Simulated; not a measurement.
# Zr2F6, r2SCAN: a self-consistent calculation at fixed positions

Program: an electronic-structure code (development build), plane waves with its own PAW datasets. The cell is a known structure type with other elements put in, at an estimated volume. It was generated, and needn't be a real material.

## Input

Lengths are in Å, energies in eV and positions fractional. Keys for the starting density, mixing and convergence are left out.

```yaml
crystal:
  lattice:
    - [2.815836, 4.877171, 0.0]
    - [-2.815836, 4.877171, 0.0]
    - [0.0, 0.0, 3.196039]
  atoms:
    - { symbol: Zr, position: [0.3333, 0.3334, 0.25] }
    - { symbol: Zr, position: [0.6666, 0.6667, 0.75] }
    - { symbol: F, position: [0.3882, 0.9136, 0.25] }
    - { symbol: F, position: [0.0864, 0.3018, 0.75] }
    - { symbol: F, position: [0.6982, 0.3882, 0.25] }
    - { symbol: F, position: [0.6118, 0.0864, 0.75] }
    - { symbol: F, position: [0.9136, 0.6982, 0.25] }
    - { symbol: F, position: [0.3018, 0.6118, 0.75] }
kpoints:
  mp_grid: { grid: [4, 4, 6], shift: [0.0, 0.0, 0.5] }
magnetization:
  spin_polarized: false
scf:
  occupations: { method: cold, width: 0.0472 }
  lower_state_search: "off"
hamiltonian:
  pseudopotentials: { kind: paw }
  xc: r2scan
basis:
  ecutwfc: 500
```

## Result

- Free energy: -13258.1918 eV per cell, -1657.2740 eV per atom (its zero depends on the PAW datasets)
- Energy extrapolated to zero smearing: -13258.1907 eV per cell
- Valence electrons: 66
- k-points at the start of the run: 30
- Spin: not polarised

Electrons near each atom are the smooth valence density's integral over a sphere (radii in Å: Zr 1.40, F 0.96). The spheres may overlap, only waves up to 11 Å⁻¹ are summed, and the values aren't ionic charges.

| Atom | Electrons |
|---|---|
| Zr 1 | 10.26 |
| Zr 2 | 10.26 |
| F 3 | 6.82 |
| F 4 | 6.82 |
| F 5 | 6.82 |
| F 6 | 6.82 |
| F 7 | 6.82 |
| F 8 | 6.82 |

Long-wave Fourier components of the smooth valence density, as its integral over the cell times exp(-iG·r), in electrons:

| h k l | d, Å | Re | Im |
|---|---|---|---|
| 0 1 0 | 4.877 | -11.5 | 0.00 |
| 1 0 0 | 4.877 | -11.5 | 0.00 |
| 1 1 0 | 4.877 | -11.5 | 0.00 |
| 1 -1 0 | 2.816 | -0.91 | 0.01 |
| 1 2 0 | 2.816 | -0.91 | 0.00 |
| 2 1 0 | 2.816 | -0.91 | 0.00 |
| 0 1 1 | 2.673 | -0.43 | 0.00 |
| 0 1 -1 | 2.673 | 0.43 | 0.00 |
| 1 0 1 | 2.673 | -0.43 | 0.00 |
| 1 0 -1 | 2.673 | 0.43 | 0.00 |
| 1 1 1 | 2.673 | 0.43 | 0.00 |
| 1 1 -1 | 2.673 | -0.43 | 0.00 |
| 0 2 0 | 2.439 | -6.13 | 0.00 |
| 2 0 0 | 2.439 | -6.14 | 0.00 |

This state isn't known to be the ground state.
